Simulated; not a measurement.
# Mg2Sb2Eu, PBE: a self-consistent calculation at fixed positions

Program: an electronic-structure code (development build), plane waves with its own PAW datasets. The cell is strained, with displaced atoms. It was generated, and needn't be a real material.

## Input

Lengths are in Å, energies in eV and positions fractional. Keys for the starting density, mixing and convergence are left out.

```yaml
crystal:
  lattice:
    - [4.517622, 0.033471, 0.017133]
    - [-2.229825, 4.081923, 0.029175]
    - [0.028186, 0.071697, 7.548008]
  atoms:
    - { symbol: Mg, position: [0.328895, 0.676551, 0.61204] }
    - { symbol: Mg, position: [0.642442, 0.294883, 0.371448] }
    - { symbol: Sb, position: [0.628865, 0.235507, 0.755677] }
    - { symbol: Sb, position: [0.399968, 0.762804, 0.181212] }
    - { symbol: Eu, position: [0.045696, 0.027727, 0.003168] }
kpoints:
  mp_grid: { grid: [5, 5, 3], shift: [0.5, 0.5, 0.0] }
magnetization:
  spin_polarized: true
scf:
  occupations: { method: methfessel_paxton, width: 0.1325 }
hamiltonian:
  pseudopotentials: { kind: paw }
  xc: pbe
basis:
  ecutwfc: 420
```

## Result

- Free energy: -25584.9410 eV per cell, -5116.9882 eV per atom (its zero depends on the PAW datasets)
- Energy extrapolated to zero smearing: -25584.9467 eV per cell
- Valence electrons: 67
- k-points at the start of the run: 38
- Spin: collinear
- Total spin moment of the cell: about 7.0 μB

Electrons near each atom are the smooth valence density's integral over a sphere (radii in Å: Mg 1.40, Sb 1.40, Eu 1.40). The spheres may overlap, only waves up to 11 Å⁻¹ are summed, and the values aren't ionic charges. The spin moments are the program's own, from other spheres that don't overlap.

| Atom | Electrons | Spin moment, μB |
|---|---|---|
| Mg 1 | 8.91 | 0.01 |
| Mg 2 | 8.89 | 0.00 |
| Sb 3 | 13.31 | -0.02 |
| Sb 4 | 13.35 | -0.02 |
| Eu 5 | 14.97 | 6.69 |

Long-wave Fourier components of the smooth valence density, as its integral over the cell times exp(-iG·r), in electrons:

| h k l | d, Å | Re | Im |
|---|---|---|---|
| 0 0 1 | 7.547 | 8.00 | 0.24 |
| 0 1 0 | 4.098 | 8.17 | -2.62 |
| 1 0 0 | 3.980 | -13.6 | -2.68 |
| 1 -1 0 | 3.932 | -12.8 | 0.15 |
| 0 0 2 | 3.773 | -5.01 | -7.73 |
| 0 1 1 | 3.630 | 25.4 | 1.14 |
| 0 1 -1 | 3.573 | 5.60 | 2.54 |
| 1 0 1 | 3.543 | 8.74 | -3.08 |
| 1 0 -1 | 3.498 | 17.0 | -5.68 |
| 1 -1 -1 | 3.491 | 9.51 | 3.10 |
| 1 -1 1 | 3.484 | 18.8 | -0.52 |
| 0 1 2 | 2.802 | 26.9 | 2.84 |
| 1 0 2 | 2.760 | 2.97 | -3.29 |
| 0 1 -2 | 2.750 | -12.1 | 2.28 |

This state isn't known to be the ground state.
